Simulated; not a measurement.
# P4Pr4, revPBE: a self-consistent calculation at fixed positions

Program: an electronic-structure code (development build), plane waves with its own PAW datasets. The cell is strained, with displaced atoms. It was generated, and needn't be a real material.

## Input

Lengths are in Å, energies in eV and positions fractional. Keys for the starting density, mixing and convergence are left out.

```yaml
crystal:
  lattice:
    - [0.002919, 0.100905, 5.681565]
    - [5.994268, -0.147404, 0.002919]
    - [2.851189, 5.807847, 2.943147]
  atoms:
    - { symbol: P, position: [0.997641, 0.997275, 0.031717] }
    - { symbol: P, position: [0.513413, 0.514253, 0.993392] }
    - { symbol: P, position: [0.736186, 0.261235, 0.493548] }
    - { symbol: P, position: [0.243739, 0.758582, 0.50513] }
    - { symbol: Pr, position: [0.248583, 0.233849, 0.509478] }
    - { symbol: Pr, position: [0.751167, 0.738109, 0.500429] }
    - { symbol: Pr, position: [0.50262, 0.000612, 0.996698] }
    - { symbol: Pr, position: [0.002207, 0.488759, 0.004404] }
kpoints:
  mp_grid: { grid: [4, 4, 3], shift: [0.5, 0.5, 0.0] }
magnetization:
  spin_polarized: false
scf:
  occupations: { method: fermi_dirac, width: 0.0173 }
  lower_state_search: "off"
hamiltonian:
  pseudopotentials: { kind: paw }
  xc: revpbe
basis:
  ecutwfc: 420
```

## Result

- Free energy: -30807.5062 eV per cell, -3850.9383 eV per atom (its zero depends on the PAW datasets)
- Energy extrapolated to zero smearing: -30807.4830 eV per cell
- Valence electrons: 72
- k-points at the start of the run: 24
- Spin: not polarised

Electrons near each atom are the smooth valence density's integral over a sphere (radii in Å: P 1.39, Pr 1.40). The spheres may overlap, only waves up to 11 Å⁻¹ are summed, and the values aren't ionic charges.

| Atom | Electrons |
|---|---|
| P 1 | 4.59 |
| P 2 | 4.55 |
| P 3 | 4.59 |
| P 4 | 4.56 |
| Pr 5 | 10.38 |
| Pr 6 | 10.43 |
| Pr 7 | 10.39 |
| Pr 8 | 10.41 |

Long-wave Fourier components of the smooth valence density, as its integral over the cell times exp(-iG·r), in electrons:

| h k l | d, Å | Re | Im |
|---|---|---|---|
| 0 0 1 | 5.823 | -0.07 | -0.11 |
| 0 1 0 | 5.437 | 0.22 | -0.27 |
| 0 1 1 | 5.221 | 0.02 | -0.74 |
| 1 0 1 | 5.176 | 0.78 | -0.96 |
| 1 0 0 | 5.035 | -0.02 | 0.38 |
| 1 1 1 | 4.125 | -0.08 | -0.29 |
| 1 -1 0 | 4.116 | 0.02 | -1.42 |
| 1 -1 1 | 3.460 | -17.0 | 2.54 |
| 1 1 0 | 3.380 | -16.7 | -1.74 |
| 1 1 2 | 3.352 | -16.8 | -1.49 |
| 0 1 -1 | 3.334 | -0.34 | -0.06 |
| 1 -1 -1 | 3.270 | -16.3 | 2.18 |
| 1 0 2 | 3.259 | -1.21 | -1.41 |
| 0 1 2 | 3.186 | -0.40 | -0.69 |

This state isn't known to be the ground state.
